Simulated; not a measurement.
# Al2Li, r2SCAN: a self-consistent calculation at fixed positions

Program: an electronic-structure code (development build), plane waves with its own PAW datasets. The cell is a crystal's, with a point defect. It was generated, and needn't be a real material.

## Input

Lengths are in Å, energies in eV and positions fractional. Keys for the starting density, mixing and convergence are left out.

```yaml
crystal:
  lattice:
    - [0.010593, 3.300741, 3.355196]
    - [3.296654, -0.010771, 3.37656]
    - [3.333352, 3.358803, -0.047469]
  atoms:
    - { symbol: Al, position: [0.241411, 0.227836, 0.254469] }
    - { symbol: Al, position: [0.753344, 0.749904, 0.760513] }
    - { symbol: Li, position: [0.005646, 0.022887, 0.038152] }
kpoints:
  mp_grid: { grid: [5, 5, 5], shift: [0.0, 0.0, 0.5] }
magnetization:
  spin_polarized: false
scf:
  occupations: { method: fermi_dirac }
  lower_state_search: "off"
hamiltonian:
  pseudopotentials: { kind: paw }
  xc: r2scan
basis:
  ecutwfc: 500
```

## Result

- Free energy: -1284.4791 eV per cell, -428.1597 eV per atom (its zero depends on the PAW datasets)
- Energy extrapolated to zero smearing: -1284.4611 eV per cell
- Valence electrons: 9
- k-points at the start of the run: 63
- Spin: not polarised

Electrons near each atom are the smooth valence density's integral over a sphere (radii in Å: Al 1.40, Li 1.40). The spheres may overlap, only waves up to 11 Å⁻¹ are summed, and the values aren't ionic charges.

| Atom | Electrons |
|---|---|
| Al 1 | 1.65 |
| Al 2 | 1.64 |
| Li 3 | 2.72 |

Long-wave Fourier components of the smooth valence density, as its integral over the cell times exp(-iG·r), in electrons:

| h k l | d, Å | Re | Im |
|---|---|---|---|
| 0 0 1 | 3.916 | 2.08 | -0.52 |
| 0 1 0 | 3.859 | 2.20 | -0.31 |
| 1 1 1 | 3.844 | 1.60 | -0.91 |
| 1 0 0 | 3.827 | 2.14 | -0.08 |
| 1 1 0 | 3.389 | 0.59 | -0.49 |
| 1 0 1 | 3.334 | 0.60 | -0.51 |
| 0 1 1 | 3.309 | 0.57 | -0.79 |
| 0 1 -1 | 2.401 | 1.67 | 0.17 |
| 1 0 -1 | 2.377 | 1.61 | 0.33 |
| 1 1 2 | 2.366 | 1.25 | -0.96 |
| 1 2 1 | 2.359 | 1.35 | -0.84 |
| 2 1 1 | 2.353 | 1.43 | -0.69 |
| 1 -1 0 | 2.333 | 1.59 | 0.17 |
| 1 1 -1 | 2.055 | 1.44 | 0.05 |

This state isn't known to be the ground state.
